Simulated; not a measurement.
# Cd2P2S6, PBE: a self-consistent calculation at fixed positions

Program: an electronic-structure code (development build), plane waves with its own PAW datasets. The cell is strained, with displaced atoms. It was generated, and needn't be a real material.

## Input

Lengths are in Å, energies in eV and positions fractional. Keys for the starting density, mixing and convergence are left out.

```yaml
crystal:
  lattice:
    - [3.216051, 5.389474, 0.077064]
    - [-3.157501, 5.35567, -0.031928]
    - [-3.063251, 1.801153, 6.634423]
  atoms:
    - { symbol: Cd, position: [0.318142, 0.342999, 0.985361] }
    - { symbol: Cd, position: [0.67808, 0.662387, 0.007782] }
    - { symbol: P, position: [0.045163, 0.880302, 0.175833] }
    - { symbol: P, position: [0.946503, 0.09821, 0.841467] }
    - { symbol: S, position: [0.781015, 0.131278, 0.264108] }
    - { symbol: S, position: [0.095467, 0.49816, 0.251745] }
    - { symbol: S, position: [0.397557, 0.832574, 0.250941] }
    - { symbol: S, position: [0.221739, 0.879659, 0.737548] }
    - { symbol: S, position: [0.890075, 0.48513, 0.744669] }
    - { symbol: S, position: [0.601433, 0.160427, 0.739867] }
kpoints:
  mp_grid: { grid: [4, 4, 3], shift: [0.5, 0.5, 0.5] }
magnetization:
  spin_polarized: false
scf:
  occupations: { method: fermi_dirac }
  lower_state_search: "off"
hamiltonian:
  pseudopotentials: { kind: paw }
  xc: pbe
basis:
  ecutwfc: 420
```

## Result

- Free energy: -23436.5199 eV per cell, -2343.6520 eV per atom (its zero depends on the PAW datasets)
- Energy extrapolated to zero smearing: -23436.5198 eV per cell
- Valence electrons: 86
- k-points at the start of the run: 24
- Spin: not polarised

Electrons near each atom are the smooth valence density's integral over a sphere (radii in Å: Cd 1.40, P 1.39, S 1.32). The spheres may overlap, only waves up to 11 Å⁻¹ are summed, and the values aren't ionic charges.

| Atom | Electrons |
|---|---|
| Cd 1 | 18.58 |
| Cd 2 | 18.63 |
| P 3 | 5.37 |
| P 4 | 5.42 |
| S 5 | 5.43 |
| S 6 | 5.40 |
| S 7 | 5.32 |
| S 8 | 5.42 |
| S 9 | 5.40 |
| S 10 | 5.35 |

Long-wave Fourier components of the smooth valence density, as its integral over the cell times exp(-iG·r), in electrons:

| h k l | d, Å | Re | Im |
|---|---|---|---|
| 0 0 1 | 6.678 | 38.6 | 0.59 |
| 1 0 0 | 5.354 | -6.41 | 0.30 |
| 0 1 1 | 5.230 | -8.75 | 0.70 |
| 1 1 0 | 5.179 | -10.6 | -0.34 |
| 0 1 0 | 4.842 | -11.1 | 0.07 |
| 1 0 -1 | 4.758 | -9.80 | 0.57 |
| 1 1 1 | 4.750 | -13.6 | -0.19 |
| 1 0 1 | 3.768 | -11.5 | -0.86 |
| 1 1 -1 | 3.649 | -15.2 | 0.25 |
| 0 1 2 | 3.644 | -12.7 | 0.04 |
| 0 0 2 | 3.339 | 8.24 | 1.03 |
| 0 1 -1 | 3.269 | -18.9 | 0.52 |
| 1 1 2 | 3.224 | -19.9 | 0.05 |
| 1 0 -2 | 3.189 | -16.6 | 0.07 |

This state isn't known to be the ground state.
